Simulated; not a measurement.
# K2S4Sb2, a composed functional: a self-consistent calculation at fixed positions

Program: an electronic-structure code (development build), plane waves with its own PAW datasets. The cell is a known structure type with other elements put in, then strained and with its atoms displaced. It was generated, and needn't be a real material.

## Input

Lengths are in Å, energies in eV and positions fractional. Keys for the starting density, mixing and convergence are left out.

```yaml
crystal:
  lattice:
    - [6.083218, 0.012816, -0.047509]
    - [0.005378, 5.977474, 0.013855]
    - [-2.891413, -2.78976, 5.858699]
  atoms:
    - { symbol: K, position: [0.333501, 0.623873, 0.731974] }
    - { symbol: K, position: [0.605627, 0.39518, 0.233708] }
    - { symbol: S, position: [0.305989, 0.106404, 0.701017] }
    - { symbol: S, position: [0.693145, 0.881743, 0.278615] }
    - { symbol: Sb, position: [0.103052, 0.895181, 0.263694] }
    - { symbol: Sb, position: [0.894894, 0.105931, 0.740978] }
    - { symbol: S, position: [0.149486, 0.289605, 0.213881] }
    - { symbol: S, position: [0.854402, 0.672733, 0.736257] }
kpoints:
  mp_grid: { grid: [2, 2, 2], shift: [0, 0, 0] }
magnetization:
  spin_polarized: false
scf:
  occupations: { method: fermi_dirac, width: 0.0151 }
hamiltonian:
  pseudopotentials: { kind: paw }
  xc: { exchange: pbesol, correlation: pbesol, exx: { coeff: 0.136 } }
basis:
  ecutwfc: 420
```

## Result

The hybrid ran on the mesh above. Its free energy and density were then corrected to a 4×4×3 mesh, by adding the change that a PBEsol run showed between the two meshes.

- Free energy: -19440.4898 eV per cell, -2430.0612 eV per atom (its zero depends on the PAW datasets)
- Valence electrons: 72
- k-points at the start of the run: 8
- Spin: not polarised

Electrons near each atom are the smooth valence density's integral over a sphere (radii in Å: K 1.40, S 1.32, Sb 1.40). The spheres may overlap, only waves up to 11 Å⁻¹ are summed, and the values aren't ionic charges.

| Atom | Electrons |
|---|---|
| K 1 | 7.89 |
| K 2 | 7.93 |
| S 3 | 5.30 |
| S 4 | 5.29 |
| Sb 5 | 12.91 |
| Sb 6 | 12.85 |
| S 7 | 5.28 |
| S 8 | 5.24 |

Long-wave Fourier components of the smooth valence density, as the integral over the cell of the density times exp(-iG·r), in electrons:

| h k l | d, Å | Re | Im |
|---|---|---|---|
| 0 0 1 | 5.842 | -3.56 | -0.03 |
| 1 0 0 | 5.436 | 12.5 | -1.70 |
| 0 1 0 | 5.401 | 12.2 | 0.52 |
| 1 0 -1 | 5.355 | 2.68 | -1.51 |
| 0 1 -1 | 5.240 | -5.83 | -1.85 |
| 1 1 -1 | 4.267 | -0.55 | -0.02 |
| 1 -1 0 | 4.257 | 12.6 | -0.67 |
| 1 1 0 | 3.513 | 18.8 | 0.65 |
| 1 -1 -1 | 3.463 | 18.1 | 4.18 |
| 1 -1 1 | 3.418 | -18.6 | -3.56 |
| 1 1 -2 | 3.382 | -17.5 | -1.56 |
| 0 1 1 | 3.320 | 0.43 | -1.87 |
| 1 0 1 | 3.308 | -3.05 | 2.28 |
| 1 0 -2 | 3.253 | -7.26 | -0.37 |

This state isn't known to be the ground state.
